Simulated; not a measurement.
# S2Tl4, PBEsol: a self-consistent calculation at fixed positions

Program: an electronic-structure code (development build), plane waves with its own PAW datasets. The cell matches entry 1537310 of the Crystallography Open Database, at 1.023 times its volume per atom.

## Input

Lengths are in Å, energies in eV and positions fractional. Keys for the starting density, mixing and convergence are left out.

```yaml
crystal:
  lattice:
    - [6.217816, 0.0, 0.0]
    - [-3.108908, 5.38479, 0.0]
    - [0.0, 0.0, 8.122464]
  atoms:
    - { symbol: S, position: [0.3333, 0.6667, 0.25] }
    - { symbol: S, position: [0.6666, 0.3333, 0.75] }
    - { symbol: Tl, position: [0.0, 0.0, 0.0] }
    - { symbol: Tl, position: [0.0, 0.0, 0.5] }
    - { symbol: Tl, position: [0.6667, 0.3333, 0.25] }
    - { symbol: Tl, position: [0.3334, 0.6667, 0.75] }
kpoints:
  mp_grid: { grid: [4, 4, 3], shift: [0.0, 0.0, 0.5] }
magnetization:
  spin_polarized: false
scf:
  occupations: { method: fermi_dirac, width: 0.0157 }
  lower_state_search: "off"
hamiltonian:
  pseudopotentials: { kind: paw }
  xc: pbesol
basis:
  ecutwfc: 420
```

## Result

- Free energy: -46950.0641 eV per cell, -7825.0107 eV per atom (its zero depends on the PAW datasets)
- Energy extrapolated to zero smearing: -46950.0641 eV per cell
- Valence electrons: 64
- k-points at the start of the run: 14
- Spin: not polarised

Electrons near each atom are the smooth valence density's integral over a sphere (radii in Å: S 1.32, Tl 1.40). The spheres may overlap, only waves up to 11 Å⁻¹ are summed, and the values aren't ionic charges.

| Atom | Electrons |
|---|---|
| S 1 | 4.94 |
| S 2 | 4.94 |
| Tl 3 | 11.06 |
| Tl 4 | 11.06 |
| Tl 5 | 11.08 |
| Tl 6 | 11.08 |

Long-wave Fourier components of the smooth valence density, as its integral over the cell times exp(-iG·r), in electrons:

| h k l | d, Å | Re | Im |
|---|---|---|---|
| 0 1 0 | 5.385 | 5.30 | 0.00 |
| 1 0 0 | 5.385 | 5.29 | 0.00 |
| 1 -1 0 | 5.385 | 5.29 | 0.00 |
| 0 1 1 | 4.488 | -8.84 | 0.00 |
| 0 1 -1 | 4.488 | 8.84 | 0.00 |
| 1 0 1 | 4.488 | 8.84 | -0.01 |
| 1 0 -1 | 4.488 | -8.84 | 0.01 |
| 1 -1 1 | 4.488 | -8.84 | 0.01 |
| 1 -1 -1 | 4.488 | 8.84 | -0.01 |
| 0 0 2 | 4.061 | -7.88 | 0.00 |
| 0 1 2 | 3.242 | 25.2 | 0.00 |
| 0 1 -2 | 3.242 | 25.2 | 0.00 |
| 1 0 2 | 3.242 | 25.2 | 0.00 |
| 1 0 -2 | 3.242 | 25.2 | 0.00 |

This state isn't known to be the ground state.
